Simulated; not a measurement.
# O6Na4K2B2, a composed functional: a self-consistent calculation at fixed positions

Program: an electronic-structure code (development build), plane waves with its own PAW datasets. The cell is strained, with displaced atoms. It was generated, and needn't be a real material.

## Input

Lengths are in Å, energies in eV and positions fractional. Keys for the starting density, mixing and convergence are left out.

```yaml
crystal:
  lattice:
    - [6.022972, -0.006222, 0.004195]
    - [-0.005772, 5.60412, 0.006762]
    - [0.003868, 0.006721, 5.556131]
  atoms:
    - { symbol: O, position: [0.258605, 0.764404, 0.042753] }
    - { symbol: O, position: [0.743798, 0.241983, 0.948511] }
    - { symbol: Na, position: [0.480424, 0.760292, 0.369498] }
    - { symbol: Na, position: [0.02215, 0.739436, 0.372384] }
    - { symbol: Na, position: [0.99678, 0.26333, 0.630118] }
    - { symbol: Na, position: [0.523746, 0.24226, 0.634427] }
    - { symbol: O, position: [0.242405, 0.971623, 0.636563] }
    - { symbol: O, position: [0.243775, 0.534474, 0.650719] }
    - { symbol: O, position: [0.745415, 0.024002, 0.332527] }
    - { symbol: O, position: [0.75195, 0.44433, 0.347679] }
    - { symbol: K, position: [0.751938, 0.752989, 0.921928] }
    - { symbol: K, position: [0.253037, 0.254914, 0.1] }
    - { symbol: B, position: [0.251576, 0.768106, 0.799428] }
    - { symbol: B, position: [0.755716, 0.242013, 0.2025] }
kpoints:
  mp_grid: { grid: [3, 3, 3], shift: [0.0, 0.5, 0.5] }
magnetization:
  spin_polarized: false
scf:
  occupations: { method: fermi_dirac }
  lower_state_search: "off"
hamiltonian:
  pseudopotentials: { kind: paw }
  xc: { exchange: r2scan, correlation: pbe }
basis:
  ecutwfc: 500
```

## Result

- Free energy: -12778.3054 eV per cell, -912.7361 eV per atom (its zero depends on the PAW datasets)
- Energy extrapolated to zero smearing: -12778.3054 eV per cell
- Valence electrons: 96
- k-points at the start of the run: 14
- Spin: not polarised

Electrons near each atom are the smooth valence density's integral over a sphere (radii in Å: O 0.95, Na 1.40, K 1.40, B 1.15). The spheres may overlap, only waves up to 11 Å⁻¹ are summed, and the values aren't ionic charges.

| Atom | Electrons |
|---|---|
| O 1 | 5.90 |
| O 2 | 5.86 |
| Na 3 | 8.52 |
| Na 4 | 8.49 |
| Na 5 | 8.58 |
| Na 6 | 8.52 |
| O 7 | 5.84 |
| O 8 | 5.78 |
| O 9 | 5.87 |
| O 10 | 5.88 |
| K 11 | 7.86 |
| K 12 | 7.84 |
| B 13 | 4.60 |
| B 14 | 5.01 |

Long-wave Fourier components of the smooth valence density, as its integral over the cell times exp(-iG·r), in electrons:

| h k l | d, Å | Re | Im |
|---|---|---|---|
| 1 0 0 | 6.023 | -0.05 | -0.70 |
| 0 1 0 | 5.604 | 1.10 | -0.64 |
| 0 0 1 | 5.556 | -10.5 | -0.98 |
| 1 -1 0 | 4.107 | -11.6 | 0.24 |
| 1 1 0 | 4.099 | 7.28 | 0.36 |
| 1 0 1 | 4.087 | 7.57 | 2.33 |
| 1 0 -1 | 4.081 | -9.68 | 1.26 |
| 0 1 1 | 3.950 | 12.2 | -0.27 |
| 0 1 -1 | 3.941 | -10.5 | 1.21 |
| 1 -1 -1 | 3.304 | 4.42 | 0.25 |
| 1 1 1 | 3.303 | -2.62 | 0.79 |
| 1 -1 1 | 3.301 | 5.62 | 0.70 |
| 1 1 -1 | 3.294 | -2.32 | 0.54 |
| 2 0 0 | 3.011 | -14.2 | -2.29 |

This state isn't known to be the ground state.
